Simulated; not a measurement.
# H8Ru2Mg4, LDA: a self-consistent calculation at fixed positions

Program: an electronic-structure code (development build), plane waves with its own PAW datasets. The cell is a slab in vacuum. It was generated, and needn't be a real material.

## Input

Lengths are in Å, energies in eV and positions fractional. Keys for the starting density, mixing and convergence are left out.

```yaml
crystal:
  lattice:
    - [5.452054, 0.0, 0.0]
    - [0.995942, 5.362624, 0.0]
    - [0.0, 0.0, 20.76925793]
  atoms:
    - { symbol: H, position: [0.691076, 0.735112, 0.53106315] }
    - { symbol: H, position: [0.306597, 0.282615, 0.42135606] }
    - { symbol: H, position: [0.290327, 0.247572, 0.53418996] }
    - { symbol: H, position: [0.73939, 0.690606, 0.40925872] }
    - { symbol: Ru, position: [0.843233, 0.936757, 0.59074128] }
    - { symbol: Ru, position: [0.121179, 0.103934, 0.47436344] }
    - { symbol: H, position: [0.671942, 0.131037, 0.58029799] }
    - { symbol: H, position: [0.315167, 0.879445, 0.47459527] }
    - { symbol: H, position: [0.845891, 0.360018, 0.47821942] }
    - { symbol: H, position: [0.080745, 0.703713, 0.58367026] }
    - { symbol: Mg, position: [0.909071, 0.355484, 0.57621099] }
    - { symbol: Mg, position: [0.090652, 0.60079, 0.47486559] }
    - { symbol: Mg, position: [0.624754, 0.07159, 0.46585416] }
    - { symbol: Mg, position: [0.343119, 0.942596, 0.58463605] }
kpoints:
  mp_grid: { grid: [4, 4, 1], shift: [0.5, 0.5, 0.0] }
magnetization:
  spin_polarized: false
scf:
  occupations: { method: methfessel_paxton, width: 0.0134 }
  lower_state_search: "off"
hamiltonian:
  pseudopotentials: { kind: paw }
  xc: lda
efield:
  axis: 3
  dipole_correction: true
basis:
  ecutwfc: 420
```

## Result

- Free energy: -19243.1620 eV per cell, -1374.5116 eV per atom (its zero depends on the PAW datasets)
- Energy extrapolated to zero smearing: -19243.1618 eV per cell
- Valence electrons: 80
- k-points at the start of the run: 8
- Spin: not polarised

Electrons near each atom are the smooth valence density's integral over a sphere (radii in Å: H 0.66, Ru 1.40, Mg 1.40). The spheres may overlap, only waves up to 11 Å⁻¹ are summed, and the values aren't ionic charges.

| Atom | Electrons |
|---|---|
| H 1 | 0.59 |
| H 2 | 0.60 |
| H 3 | 0.64 |
| H 4 | 0.52 |
| Ru 5 | 15.69 |
| Ru 6 | 15.55 |
| H 7 | 1.06 |
| H 8 | 0.83 |
| H 9 | 0.65 |
| H 10 | 0.70 |
| Mg 11 | 9.23 |
| Mg 12 | 8.96 |
| Mg 13 | 8.96 |
| Mg 14 | 9.09 |

Long-wave Fourier components of the smooth valence density, as the integral over the cell of the density times exp(-iG·r), in electrons:

| h k l | d, Å | Re | Im |
|---|---|---|---|
| 0 0 1 | 20.769 | -73.0 | 12.0 |
| 0 0 2 | 10.385 | 54.4 | -18.5 |
| 0 0 3 | 6.923 | -30.4 | 16.5 |
| 0 1 0 | 5.363 | 26.9 | -5.29 |
| 1 0 0 | 5.360 | 20.7 | 1.25 |
| 0 1 1 | 5.192 | -26.4 | 12.1 |
| 0 1 -1 | 5.192 | -21.5 | -0.83 |
| 0 0 4 | 5.192 | 8.02 | -6.57 |
| 1 0 1 | 5.190 | -24.6 | 3.90 |
| 1 0 -1 | 5.190 | -13.5 | -3.70 |
| 0 1 2 | 4.765 | 20.4 | -16.4 |
| 0 1 -2 | 4.765 | 12.0 | 3.54 |
| 1 0 2 | 4.763 | 24.2 | -9.55 |
| 1 0 -2 | 4.763 | 5.37 | 2.43 |

This state isn't known to be the ground state.
